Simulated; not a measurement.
# K4Ge4Ce2, a composed functional: a self-consistent calculation at fixed positions

Program: an electronic-structure code (development build), plane waves with its own PAW datasets. The cell is a slab in vacuum. It was generated, and needn't be a real material.

## Input

Lengths are in Å, energies in eV and positions fractional. Keys for the starting density, mixing and convergence are left out.

```yaml
crystal:
  lattice:
    - [4.822187, 0.0, 0.0]
    - [0.27494, 12.725166, 0.0]
    - [0.0, 0.0, 20.60998489]
  atoms:
    - { symbol: K, position: [0.995883, 0.091588, 0.52898902] }
    - { symbol: K, position: [0.496281, 0.017611, 0.41596154] }
    - { symbol: Ge, position: [0.998747, 0.89941, 0.45184315] }
    - { symbol: Ge, position: [0.481336, 0.212458, 0.50064462] }
    - { symbol: Ce, position: [0.999259, 0.389, 0.58376649] }
    - { symbol: Ce, position: [0.489319, 0.855162, 0.58757854] }
    - { symbol: Ge, position: [0.010399, 0.523691, 0.41242146] }
    - { symbol: Ge, position: [0.50482, 0.594427, 0.52768228] }
    - { symbol: K, position: [0.992981, 0.700543, 0.5019276] }
    - { symbol: K, position: [0.493467, 0.403632, 0.45059893] }
kpoints:
  mp_grid: { grid: [4, 2, 1], shift: [0.0, 0.5, 0.0] }
magnetization:
  spin_polarized: false
scf:
  occupations: { method: fermi_dirac }
  lower_state_search: "off"
hamiltonian:
  pseudopotentials: { kind: paw }
  xc: { exchange: { rpw86: 0.25, pbe: 0.75 }, correlation: vwn5 }
efield:
  axis: 3
  dipole_correction: true
basis:
  ecutwfc: 420
```

## Result

- Free energy: -36912.6869 eV per cell, -3691.2687 eV per atom (its zero depends on the PAW datasets)
- Energy extrapolated to zero smearing: -36912.1392 eV per cell
- Valence electrons: 116
- k-points at the start of the run: 4
- Spin: not polarised

Electrons near each atom are the smooth valence density's integral over a sphere (radii in Å: K 1.40, Ge 1.40, Ce 1.40). The spheres may overlap, only waves up to 11 Å⁻¹ are summed, and the values aren't ionic charges.

| Atom | Electrons |
|---|---|
| K 1 | 7.94 |
| K 2 | 7.92 |
| Ge 3 | 12.77 |
| Ge 4 | 12.80 |
| Ce 5 | 9.25 |
| Ce 6 | 9.28 |
| Ge 7 | 12.56 |
| Ge 8 | 12.74 |
| K 9 | 8.03 |
| K 10 | 8.02 |

Long-wave Fourier components of the smooth valence density, as its integral over the cell times exp(-iG·r), in electrons:

| h k l | d, Å | Re | Im |
|---|---|---|---|
| 0 0 1 | 20.610 | -106 | -2.47 |
| 0 1 0 | 12.725 | -6.35 | 3.86 |
| 0 1 1 | 10.828 | 5.47 | -2.76 |
| 0 1 -1 | 10.828 | 5.32 | -3.40 |
| 0 0 2 | 10.305 | 81.3 | 4.98 |
| 0 1 2 | 8.008 | -3.24 | 1.23 |
| 0 1 -2 | 8.008 | -2.61 | 0.97 |
| 0 0 3 | 6.870 | -49.7 | -6.81 |
| 0 2 0 | 6.363 | 15.6 | 2.93 |
| 0 2 1 | 6.080 | -15.0 | -11.5 |
| 0 2 -1 | 6.080 | -9.77 | 10.5 |
| 0 1 3 | 6.045 | 0.59 | -0.36 |
| 0 1 -3 | 6.045 | -0.80 | 2.93 |
| 0 2 2 | 5.414 | 6.02 | 12.5 |

This state isn't known to be the ground state.
